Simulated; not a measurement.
# N6Sr2TbRe, LDA +U: a self-consistent calculation at fixed positions

Program: an electronic-structure code (development build), plane waves with its own PAW datasets. The cell is a known structure type with other elements put in, at an estimated volume. It was generated, and needn't be a real material.

## Input

Lengths are in Å, energies in eV and positions fractional. Keys for the starting density, mixing and convergence are left out.

```yaml
crystal:
  lattice:
    - [0.0, 4.120988, 4.120988]
    - [4.120988, 0.0, 4.120988]
    - [4.120988, 4.120988, 0.0]
  atoms:
    - { symbol: "N", position: [0.75, 0.25, 0.25] }
    - { symbol: "N", position: [0.25, 0.75, 0.25] }
    - { symbol: "N", position: [0.25, 0.75, 0.75] }
    - { symbol: "N", position: [0.75, 0.25, 0.75] }
    - { symbol: "N", position: [0.25, 0.25, 0.75] }
    - { symbol: "N", position: [0.75, 0.75, 0.25] }
    - { symbol: Sr, position: [0.25, 0.25, 0.25] }
    - { symbol: Sr, position: [0.75, 0.75, 0.75] }
    - { symbol: Tb, position: [0.5, 0.5, 0.5] }
    - { symbol: Re, position: [0.0, 0.0, 0.0] }
kpoints:
  mp_grid: { grid: [4, 4, 4], shift: [0.0, 0.0, 0.0] }
magnetization:
  spin_polarized: true
scf:
  occupations: { method: fermi_dirac }
hamiltonian:
  pseudopotentials: { kind: paw }
  xc: lda
  hubbard:
    projectors: all-electron-ortho-atomic
    sites:
      - { species: Re, l: d, u_eff: 2.45 }
      - { species: Tb, l: f, u_eff: 2.48 }
    double_counting: amf
basis:
  ecutwfc: 420
```

## Result

- Free energy: -29475.6847 eV per cell, -2947.5685 eV per atom (its zero depends on the PAW datasets)
- Energy extrapolated to zero smearing: -29475.5643 eV per cell
- Valence electrons: 84
- k-points at the start of the run: 8
- Spin: collinear
- Total spin moment of the cell: about 5.9 μB

Electrons near each atom are the smooth valence density's integral over a sphere (radii in Å: N 1.02, Sr 1.40, Tb 1.40, Re 1.40). The spheres may overlap, only waves up to 11 Å⁻¹ are summed, and the values aren't ionic charges. The spin moments are the program's own, from other spheres that don't overlap.

| Atom | Electrons | Spin moment, μB |
|---|---|---|
| N 1 | 4.76 | -0.06 |
| N 2 | 4.76 | -0.06 |
| N 3 | 4.76 | -0.06 |
| N 4 | 4.76 | -0.06 |
| N 5 | 4.76 | -0.06 |
| N 6 | 4.76 | -0.06 |
| Sr 7 | 8.03 | 0.00 |
| Sr 8 | 8.03 | 0.00 |
| Tb 9 | 17.97 | 5.89 |
| Re 10 | 13.97 | 0.13 |

Long-wave Fourier components of the smooth valence density, as its integral over the cell times exp(-iG·r), in electrons:

| h k l | d, Å | Re | Im |
|---|---|---|---|
| 0 0 1 | 4.758 | -3.80 | 0.00 |
| 0 1 0 | 4.758 | -3.80 | 0.00 |
| 1 0 0 | 4.758 | -3.80 | 0.00 |
| 1 1 1 | 4.758 | -3.80 | 0.00 |
| 0 1 1 | 4.121 | 20.3 | 0.00 |
| 1 0 1 | 4.121 | 20.3 | 0.00 |
| 1 1 0 | 4.121 | 20.3 | 0.00 |
| 0 1 -1 | 2.914 | 21.3 | 0.00 |
| 1 0 -1 | 2.914 | 21.3 | 0.00 |
| 1 1 2 | 2.914 | 21.3 | 0.00 |
| 1 2 1 | 2.914 | 21.3 | 0.00 |
| 1 -1 0 | 2.914 | 21.3 | 0.00 |
| 2 1 1 | 2.914 | 21.3 | 0.00 |
| 0 1 2 | 2.485 | -3.31 | 0.00 |

This state isn't known to be the ground state. An open f shell has many self-consistent states, and a run often ends in a higher one.
